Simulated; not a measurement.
# LuFe2O4, PBE: a self-consistent calculation at fixed positions

Program: an electronic-structure code (development build), plane waves with its own PAW datasets. The cell matches entry 9007824 of the Crystallography Open Database, at 1.003 times its volume per atom.

## Input

Lengths are in Å, energies in eV and positions fractional. Keys for the starting density, mixing and convergence are left out.

```yaml
crystal:
  lattice:
    - [3.443906, 0.0, 0.0]
    - [-1.721953, 2.982513, 0.0]
    - [0.0, -1.988339, 8.434768]
  atoms:
    - { symbol: Lu, position: [0.0, 0.0, 0.0] }
    - { symbol: Fe, position: [0.21518, 0.43036, 0.64554] }
    - { symbol: Fe, position: [0.78482, 0.56964, 0.35446] }
    - { symbol: O, position: [0.1281, 0.2562, 0.3843] }
    - { symbol: O, position: [0.8719, 0.7438, 0.6157] }
    - { symbol: O, position: [0.2926, 0.5852, 0.8778] }
    - { symbol: O, position: [0.7074, 0.4148, 0.1222] }
kpoints:
  mp_grid: { grid: [6, 6, 2], shift: [0.0, 0.5, 0.5] }
magnetization:
  spin_polarized: false
scf:
  occupations: { method: fermi_dirac }
  lower_state_search: "off"
hamiltonian:
  pseudopotentials: { kind: paw }
  xc: pbe
basis:
  ecutwfc: 420
```

## Result

- Free energy: -25964.6876 eV per cell, -3709.2411 eV per atom (its zero depends on the PAW datasets)
- Energy extrapolated to zero smearing: -25964.5296 eV per cell
- Valence electrons: 81
- k-points at the start of the run: 21
- Spin: not polarised

Electrons near each atom are the smooth valence density's integral over a sphere (radii in Å: Lu 1.40, Fe 1.40, O 0.95). The spheres may overlap, only waves up to 11 Å⁻¹ are summed, and the values aren't ionic charges.

| Atom | Electrons |
|---|---|
| Lu 1 | 23.11 |
| Fe 2 | 15.86 |
| Fe 3 | 15.86 |
| O 4 | 5.60 |
| O 5 | 5.60 |
| O 6 | 5.74 |
| O 7 | 5.74 |

Long-wave Fourier components of the smooth valence density, as its integral over the cell times exp(-iG·r), in electrons:

| h k l | d, Å | Re | Im |
|---|---|---|---|
| 0 0 1 | 8.435 | 4.70 | 0.00 |
| 0 0 2 | 4.217 | 15.0 | 0.00 |
| 0 1 -1 | 2.962 | 25.7 | 0.00 |
| 1 0 0 | 2.962 | 25.7 | 0.00 |
| 1 -1 0 | 2.962 | 25.7 | 0.00 |
| 0 1 0 | 2.903 | -11.3 | 0.00 |
| 1 0 -1 | 2.903 | -11.3 | 0.00 |
| 1 -1 1 | 2.903 | -11.3 | 0.00 |
| 0 0 3 | 2.812 | 35.8 | 0.00 |
| 1 0 1 | 2.698 | 25.6 | 0.00 |
| 1 -1 -1 | 2.698 | 25.6 | 0.00 |
| 0 1 -2 | 2.698 | 25.6 | 0.00 |
| 1 0 -2 | 2.570 | 21.1 | 0.00 |
| 1 -1 2 | 2.570 | 21.1 | 0.00 |

This state isn't known to be the ground state.
